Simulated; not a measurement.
# Ca2Ir2N2, PBE: a self-consistent calculation at fixed positions

Program: an electronic-structure code (development build), plane waves with its own PAW datasets. The cell is a known structure type with other elements put in, then strained and with its atoms displaced. It was generated, and needn't be a real material.

## Input

Lengths are in Å, energies in eV and positions fractional. Keys for the starting density, mixing and convergence are left out.

```yaml
crystal:
  lattice:
    - [3.57338, -0.123806, 0.001561]
    - [-0.123806, 3.802337, -0.06079]
    - [0.003055, -0.118997, 7.240646]
  atoms:
    - { symbol: Ca, position: [0.026495, 0.966683, 0.251288] }
    - { symbol: Ca, position: [0.0035, 0.025382, 0.74747] }
    - { symbol: Ir, position: [0.478297, 0.485772, 0.001295] }
    - { symbol: Ir, position: [0.515891, 0.535361, 0.515416] }
    - { symbol: "N", position: [0.028281, 0.480411, 0.011122] }
    - { symbol: "N", position: [0.505139, 0.006578, 0.490081] }
kpoints:
  mp_grid: { grid: [5, 5, 3], shift: [0.5, 0.0, 0.0] }
magnetization:
  spin_polarized: false
scf:
  occupations: { method: fermi_dirac, width: 0.0104 }
  lower_state_search: "off"
hamiltonian:
  pseudopotentials: { kind: paw }
  xc: pbe
basis:
  ecutwfc: 420
```

## Result

- Free energy: -28274.3283 eV per cell, -4712.3880 eV per atom (its zero depends on the PAW datasets)
- Energy extrapolated to zero smearing: -28274.3272 eV per cell
- Valence electrons: 64
- k-points at the start of the run: 38
- Spin: not polarised

Electrons near each atom are the smooth valence density's integral over a sphere (radii in Å: Ca 1.40, Ir 1.40, N 1.02). The spheres may overlap, only waves up to 11 Å⁻¹ are summed, and the values aren't ionic charges.

| Atom | Electrons |
|---|---|
| Ca 1 | 8.56 |
| Ca 2 | 8.57 |
| Ir 3 | 16.97 |
| Ir 4 | 16.36 |
| N 5 | 5.51 |
| N 6 | 5.08 |

Long-wave Fourier components of the smooth valence density, as its integral over the cell times exp(-iG·r), in electrons:

| h k l | d, Å | Re | Im |
|---|---|---|---|
| 0 0 1 | 7.238 | -0.21 | 0.76 |
| 0 1 0 | 3.794 | -10.6 | 1.28 |
| 0 0 2 | 3.619 | 17.5 | -2.62 |
| 1 0 0 | 3.567 | -10.3 | -2.20 |
| 0 1 -1 | 3.406 | -9.62 | -2.86 |
| 0 1 1 | 3.317 | -5.54 | -4.54 |
| 1 0 -1 | 3.201 | 7.68 | -2.39 |
| 1 0 1 | 3.199 | 5.68 | -4.09 |
| 1 -1 0 | 2.691 | 21.5 | 1.24 |
| 0 1 -2 | 2.662 | -27.1 | -2.12 |
| 0 1 2 | 2.577 | -25.5 | 2.78 |
| 1 0 -2 | 2.542 | -25.8 | -0.75 |
| 1 -1 1 | 2.541 | -2.39 | 1.67 |
| 1 0 2 | 2.540 | -25.6 | 0.99 |

This state isn't known to be the ground state.
